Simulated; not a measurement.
# Si2Ag2Gd, PBE: a self-consistent calculation at fixed positions

Program: an electronic-structure code (development build), plane waves with its own PAW datasets. The cell is strained, with displaced atoms. It was generated, and needn't be a real material.

## Input

Lengths are in Å, energies in eV and positions fractional. Keys for the starting density, mixing and convergence are left out.

```yaml
crystal:
  lattice:
    - [0.089144, 4.074883, -0.055171]
    - [4.215043, 0.089144, -0.030276]
    - [2.191148, 2.15318, -5.565129]
  atoms:
    - { symbol: Si, position: [0.402238, 0.368563, 0.226472] }
    - { symbol: Si, position: [0.659035, 0.59918, 0.737251] }
    - { symbol: Ag, position: [0.733266, 0.240679, 0.512113] }
    - { symbol: Ag, position: [0.271188, 0.764509, 0.5005] }
    - { symbol: Gd, position: [0.973611, 0.957717, 0.036886] }
kpoints:
  mp_grid: { grid: [5, 5, 3], shift: [0.5, 0.5, 0.5] }
magnetization:
  spin_polarized: false
scf:
  occupations: { method: fermi_dirac }
  lower_state_search: "off"
hamiltonian:
  pseudopotentials: { kind: paw }
  xc: pbe
basis:
  ecutwfc: 420
```

## Result

- Free energy: -25779.1310 eV per cell, -5155.8262 eV per atom (its zero depends on the PAW datasets)
- Energy extrapolated to zero smearing: -25778.6895 eV per cell
- Valence electrons: 64
- k-points at the start of the run: 38
- Spin: not polarised

Electrons near each atom are the smooth valence density's integral over a sphere (radii in Å: Si 1.40, Ag 1.40, Gd 1.40). The spheres may overlap, only waves up to 11 Å⁻¹ are summed, and the values aren't ionic charges.

| Atom | Electrons |
|---|---|
| Si 1 | 3.40 |
| Si 2 | 3.53 |
| Ag 3 | 18.37 |
| Ag 4 | 18.39 |
| Gd 5 | 15.80 |

Long-wave Fourier components of the smooth valence density, as its integral over the cell times exp(-iG·r), in electrons:

| h k l | d, Å | Re | Im |
|---|---|---|---|
| 0 0 1 | 5.521 | -18.5 | -2.11 |
| 0 1 1 | 3.953 | 9.03 | -0.07 |
| 0 1 0 | 3.918 | 11.6 | 3.01 |
| 1 0 1 | 3.852 | 12.2 | -0.72 |
| 1 0 0 | 3.788 | 6.37 | 2.60 |
| 1 1 1 | 2.992 | -12.4 | 3.87 |
| 1 -1 0 | 2.867 | -12.6 | -1.61 |
| 0 1 2 | 2.790 | 10.8 | -1.56 |
| 1 0 2 | 2.766 | 9.31 | -2.73 |
| 0 0 2 | 2.760 | 30.5 | -6.69 |
| 0 1 -1 | 2.753 | 6.94 | 4.58 |
| 1 0 -1 | 2.696 | 13.3 | 3.47 |
| 1 1 2 | 2.662 | 32.0 | -2.81 |
| 1 1 0 | 2.599 | 30.3 | 3.17 |

This state isn't known to be the ground state.
